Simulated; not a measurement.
# Ni2Cd2O8, r2SCAN: a self-consistent calculation at fixed positions

Program: an electronic-structure code (development build), plane waves with its own PAW datasets. The cell is a known structure type with other elements put in, at an estimated volume. It was generated, and needn't be a real material.

## Input

Lengths are in Å, energies in eV and positions fractional. Keys for the starting density, mixing and convergence are left out.

```yaml
crystal:
  lattice:
    - [0.0, 5.08485903, 0.0]
    - [5.08485903, 0.0, 0.0]
    - [2.54242952, 2.54242952, -5.52076061]
  atoms:
    - { symbol: Ni, position: [0.375, 0.125, 0.75] }
    - { symbol: Ni, position: [0.625, 0.875, 0.25] }
    - { symbol: Cd, position: [0.875, 0.625, 0.75] }
    - { symbol: Cd, position: [0.125, 0.375, 0.25] }
    - { symbol: O, position: [0.1331, 0.2821, 0.9158] }
    - { symbol: O, position: [0.7821, 0.9511, 0.4158] }
    - { symbol: O, position: [0.4511, 0.8021, 0.9158] }
    - { symbol: O, position: [0.3021, 0.6331, 0.4158] }
    - { symbol: O, position: [0.8669, 0.7179, 0.0842] }
    - { symbol: O, position: [0.2179, 0.0489, 0.5842] }
    - { symbol: O, position: [0.5489, 0.1979, 0.0842] }
    - { symbol: O, position: [0.6979, 0.3669, 0.5842] }
kpoints:
  mp_grid: { grid: [4, 4, 3], shift: [0.0, 0.0, 0.5] }
magnetization:
  spin_polarized: false
scf:
  occupations: { method: gaussian, width: 0.0415 }
  lower_state_search: "off"
hamiltonian:
  pseudopotentials: { kind: paw }
  xc: r2scan
basis:
  ecutwfc: 500
```

## Result

- Free energy: -32758.0332 eV per cell, -2729.8361 eV per atom (its zero depends on the PAW datasets)
- Energy extrapolated to zero smearing: -32758.0307 eV per cell
- Valence electrons: 124
- k-points at the start of the run: 26
- Spin: not polarised

Electrons near each atom are the smooth valence density's integral over a sphere (radii in Å: Ni 1.38, Cd 1.40, O 0.95). The spheres may overlap, only waves up to 11 Å⁻¹ are summed, and the values aren't ionic charges.

| Atom | Electrons |
|---|---|
| Ni 1 | 19.43 |
| Ni 2 | 19.43 |
| Cd 3 | 18.53 |
| Cd 4 | 18.53 |
| O 5 | 5.55 |
| O 6 | 5.55 |
| O 7 | 5.55 |
| O 8 | 5.55 |
| O 9 | 5.55 |
| O 10 | 5.55 |
| O 11 | 5.55 |
| O 12 | 5.55 |

Long-wave Fourier components of the smooth valence density, as its integral over the cell times exp(-iG·r), in electrons:

| h k l | d, Å | Re | Im |
|---|---|---|---|
| 0 1 0 | 4.619 | 2.90 | 0.00 |
| 0 1 1 | 4.619 | 2.90 | 0.00 |
| 1 0 0 | 4.619 | -2.90 | 0.00 |
| 1 0 1 | 4.619 | 2.90 | 0.00 |
| 1 1 0 | 3.013 | -54.0 | 0.00 |
| 1 -1 1 | 3.013 | 54.0 | 0.00 |
| 1 -1 -1 | 3.013 | -54.0 | 0.00 |
| 1 1 2 | 3.013 | 54.0 | 0.00 |
| 0 1 -1 | 2.982 | -5.70 | 0.00 |
| 1 0 -1 | 2.982 | -5.70 | 0.00 |
| 0 1 2 | 2.982 | -5.70 | 0.00 |
| 1 0 2 | 2.982 | 5.70 | 0.00 |
| 0 0 2 | 2.760 | -34.7 | 0.00 |
| 0 2 1 | 2.542 | 26.4 | 0.00 |

This state isn't known to be the ground state.
